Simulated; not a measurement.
# Li2Rb2S2, a composed functional: a self-consistent calculation at fixed positions

Program: an electronic-structure code (development build), plane waves with its own PAW datasets. The cell is a crystal's, with a point defect. It was generated, and needn't be a real material. It carries a charge of -1 e.

## Input

Lengths are in Å, energies in eV and positions fractional. Keys for the starting density, mixing and convergence are left out.

```yaml
crystal:
  lattice:
    - [4.473952, 0.000378, -0.051413]
    - [0.000378, 4.402184, -0.006769]
    - [-0.084314, -0.0111, 7.315884]
  atoms:
    - { symbol: Li, position: [0.000701, 0.006619, 0.002904] }
    - { symbol: Rb, position: [0.520625, 0.498885, 0.998222] }
    - { symbol: S, position: [0.987624, 0.508507, 0.186226] }
    - { symbol: S, position: [0.490227, 0.004402, 0.827567] }
    - { symbol: Rb, position: [0.012151, 0.494828, 0.651843] }
    - { symbol: Li, position: [0.50265, 0.000268, 0.336715] }
kpoints:
  mp_grid: { grid: [2, 2, 2], shift: [0, 0, 0] }
magnetization:
  spin_polarized: false
scf:
  occupations: { method: fermi_dirac }
hamiltonian:
  pseudopotentials: { kind: paw }
  xc:
    exchange: pbe
    correlation: pbe
    exx: [{ coeff: 0.164, omega: 0.755 }, { coeff: 0.074 }]
total_charge: -1
basis:
  ecutwfc: 420
```

## Result

The hybrid ran on the mesh above. Its free energy and density were then corrected to a 4×4×3 mesh, by adding the change that a PBE run showed between the two meshes.

- Free energy: -8747.3940 eV per cell, -1457.8990 eV per atom (its zero depends on the PAW datasets)
- Valence electrons: 37
- k-points at the start of the run: 8
- Spin: not polarised

Electrons near each atom are the smooth valence density's integral over a sphere (radii in Å: Li 1.40, Rb 1.40, S 1.32). The spheres may overlap, only waves up to 11 Å⁻¹ are summed, and the values aren't ionic charges.

| Atom | Electrons |
|---|---|
| Li 1 | 2.81 |
| Rb 2 | 7.97 |
| S 3 | 5.44 |
| S 4 | 5.53 |
| Rb 5 | 7.52 |
| Li 6 | 2.36 |

Long-wave Fourier components of the smooth valence density, as the integral over the cell of the density times exp(-iG·r), in electrons:

| h k l | d, Å | Re | Im |
|---|---|---|---|
| 0 0 1 | 7.314 | 9.18 | 3.80 |
| 1 0 0 | 4.473 | -0.12 | 0.41 |
| 0 1 0 | 4.402 | -7.65 | -0.22 |
| 1 0 -1 | 3.856 | -6.54 | 1.88 |
| 1 0 1 | 3.778 | -4.73 | -0.04 |
| 0 1 -1 | 3.777 | -1.44 | -0.67 |
| 0 1 1 | 3.767 | -0.61 | 0.69 |
| 0 0 2 | 3.657 | 0.14 | -2.64 |
| 1 1 0 | 3.138 | -5.80 | -0.54 |
| 1 -1 0 | 3.137 | -5.74 | -0.65 |
| 1 1 -1 | 2.903 | 6.89 | 0.94 |
| 1 -1 -1 | 2.898 | 7.20 | 0.71 |
| 1 -1 1 | 2.869 | 6.31 | -2.59 |
| 1 1 1 | 2.865 | 6.62 | -2.38 |

This state isn't known to be the ground state.
